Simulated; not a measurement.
# Rh2As4, PBE with spin-orbit coupling: a self-consistent calculation at fixed positions

Program: an electronic-structure code (development build), plane waves with its own PAW datasets. The cell is a known structure type with other elements put in, then strained and with its atoms displaced. It was generated, and needn't be a real material.

## Input

Lengths are in Å, energies in eV and positions fractional. Keys for the starting density, mixing and convergence are left out.

```yaml
crystal:
  lattice:
    - [5.393013, 0.112701, -0.143005]
    - [0.128387, 6.404167, -0.044278]
    - [-0.078209, -0.021257, 3.115673]
  atoms:
    - { symbol: Rh, position: [0.01047, 0.985822, 0.973912], spin: 1, spin_axis: [-0.02509, -0.00682, 0.99966] }
    - { symbol: Rh, position: [0.504386, 0.509115, 0.495723], spin: 1, spin_axis: [-0.02509, -0.00682, 0.99966] }
    - { symbol: As, position: [0.164104, 0.384095, 0.98835] }
    - { symbol: As, position: [0.816662, 0.620752, 0.980318] }
    - { symbol: As, position: [0.650756, 0.153863, 0.528694] }
    - { symbol: As, position: [0.314146, 0.870658, 0.495826] }
kpoints:
  mp_grid: { grid: [4, 3, 6], shift: [0.0, 0.5, 0.5] }
magnetization:
  noncollinear: true
  spin_orbit: true
scf:
  occupations: { method: fermi_dirac }
hamiltonian:
  pseudopotentials: { kind: paw_fr }
  xc: pbe
basis:
  ecutwfc: 420
```

## Result

- Free energy: -32236.3906 eV per cell, -5372.7318 eV per atom (its zero depends on the PAW datasets)
- Energy extrapolated to zero smearing: -32236.3505 eV per cell
- Valence electrons: 94
- k-points at the start of the run: 72
- Spin: spinor wavefunctions, with every site's spin moment under 0.01 μB

Electrons near each atom are the smooth valence density's integral over a sphere (radii in Å: Rh 1.40, As 1.40). The spheres may overlap, only waves up to 11 Å⁻¹ are summed, and the values aren't ionic charges.

| Atom | Electrons |
|---|---|
| Rh 1 | 16.41 |
| Rh 2 | 16.60 |
| As 3 | 14.10 |
| As 4 | 14.28 |
| As 5 | 14.07 |
| As 6 | 14.29 |

Long-wave Fourier components of the smooth valence density, as the integral over the cell of the density times exp(-iG·r), in electrons:

| h k l | d, Å | Re | Im |
|---|---|---|---|
| 0 1 0 | 6.400 | -2.93 | 1.23 |
| 1 0 0 | 5.385 | -0.74 | -1.25 |
| 1 1 0 | 4.205 | 12.9 | -1.57 |
| 1 -1 0 | 4.040 | 9.29 | -5.50 |
| 0 2 0 | 3.200 | 19.8 | 1.35 |
| 0 0 1 | 3.112 | -0.09 | 5.10 |
| 0 1 -1 | 2.812 | -7.10 | -0.03 |
| 1 2 0 | 2.801 | 35.7 | 2.31 |
| 0 1 1 | 2.786 | -4.89 | 2.62 |
| 1 0 -1 | 2.756 | 39.5 | -1.16 |
| 1 -2 0 | 2.703 | -29.4 | -8.29 |
| 2 0 0 | 2.692 | -0.69 | -5.27 |
| 1 0 1 | 2.637 | 34.1 | 2.40 |
| 1 1 -1 | 2.561 | -21.7 | 0.10 |

This state isn't known to be the ground state.
